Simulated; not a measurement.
# PdTb2Si4Al6, PBE: a self-consistent calculation at fixed positions

Program: an electronic-structure code (development build), plane waves with its own PAW datasets. The cell is a known structure type with other elements put in, then strained and with its atoms displaced. It was generated, and needn't be a real material.

## Input

Lengths are in Å, energies in eV and positions fractional. Keys for the starting density, mixing and convergence are left out.

```yaml
crystal:
  lattice:
    - [1.896088, 3.710305, 0.030915]
    - [-2.029519, 3.787342, 0.014966]
    - [0.10859, -2.392733, 16.64145]
  atoms:
    - { symbol: Pd, position: [0.025646, 0.98383, 0.003667] }
    - { symbol: Tb, position: [0.425265, 0.4367, 0.306563] }
    - { symbol: Tb, position: [0.562423, 0.568242, 0.698052] }
    - { symbol: Si, position: [0.128669, 0.147206, 0.403665] }
    - { symbol: Si, position: [0.862187, 0.853999, 0.590636] }
    - { symbol: Al, position: [0.687304, 0.704572, 0.051184] }
    - { symbol: Al, position: [0.312597, 0.307033, 0.952802] }
    - { symbol: Al, position: [0.825054, 0.80103, 0.445376] }
    - { symbol: Al, position: [0.167112, 0.203894, 0.555286] }
    - { symbol: Si, position: [0.762194, 0.711624, 0.202826] }
    - { symbol: Si, position: [0.273509, 0.254829, 0.803473] }
    - { symbol: Al, position: [0.040649, 0.055921, 0.154813] }
    - { symbol: Al, position: [0.943089, 0.956691, 0.844724] }
kpoints:
  mp_grid: { grid: [5, 5, 1], shift: [0.0, 0.0, 0.0] }
magnetization:
  spin_polarized: false
scf:
  occupations: { method: fermi_dirac }
  lower_state_search: "off"
hamiltonian:
  pseudopotentials: { kind: paw }
  xc: pbe
basis:
  ecutwfc: 420
```

## Result

- Free energy: -32623.5961 eV per cell, -2509.5074 eV per atom (its zero depends on the PAW datasets)
- Energy extrapolated to zero smearing: -32622.7294 eV per cell
- Valence electrons: 90
- k-points at the start of the run: 13
- Spin: not polarised

Electrons near each atom are the smooth valence density's integral over a sphere (radii in Å: Pd 1.40, Tb 1.40, Si 1.40, Al 1.40). The spheres may overlap, only waves up to 11 Å⁻¹ are summed, and the values aren't ionic charges.

| Atom | Electrons |
|---|---|
| Pd 1 | 17.71 |
| Tb 2 | 16.96 |
| Tb 3 | 16.91 |
| Si 4 | 3.60 |
| Si 5 | 3.63 |
| Al 6 | 2.34 |
| Al 7 | 2.29 |
| Al 8 | 2.32 |
| Al 9 | 2.30 |
| Si 10 | 3.52 |
| Si 11 | 3.57 |
| Al 12 | 2.22 |
| Al 13 | 2.22 |

Long-wave Fourier components of the smooth valence density, as its integral over the cell times exp(-iG·r), in electrons:

| h k l | d, Å | Re | Im |
|---|---|---|---|
| 0 0 1 | 16.655 | 4.53 | -0.45 |
| 0 0 2 | 8.328 | -7.26 | 0.21 |
| 0 0 3 | 5.552 | 36.2 | -2.03 |
| 0 0 4 | 4.164 | 17.8 | -2.06 |
| 1 1 -1 | 3.732 | -7.67 | -1.37 |
| 1 1 0 | 3.712 | 25.6 | -0.31 |
| 1 1 -2 | 3.576 | 11.6 | -0.10 |
| 1 1 1 | 3.523 | 22.6 | -0.92 |
| 0 1 0 | 3.522 | -7.67 | 1.61 |
| 0 1 -1 | 3.497 | 26.5 | 1.17 |
| 1 0 0 | 3.418 | -6.89 | -2.81 |
| 0 1 1 | 3.396 | 11.2 | 1.26 |
| 1 0 -1 | 3.386 | 26.0 | -0.53 |
| 0 0 5 | 3.331 | -6.09 | 0.33 |

This state isn't known to be the ground state.
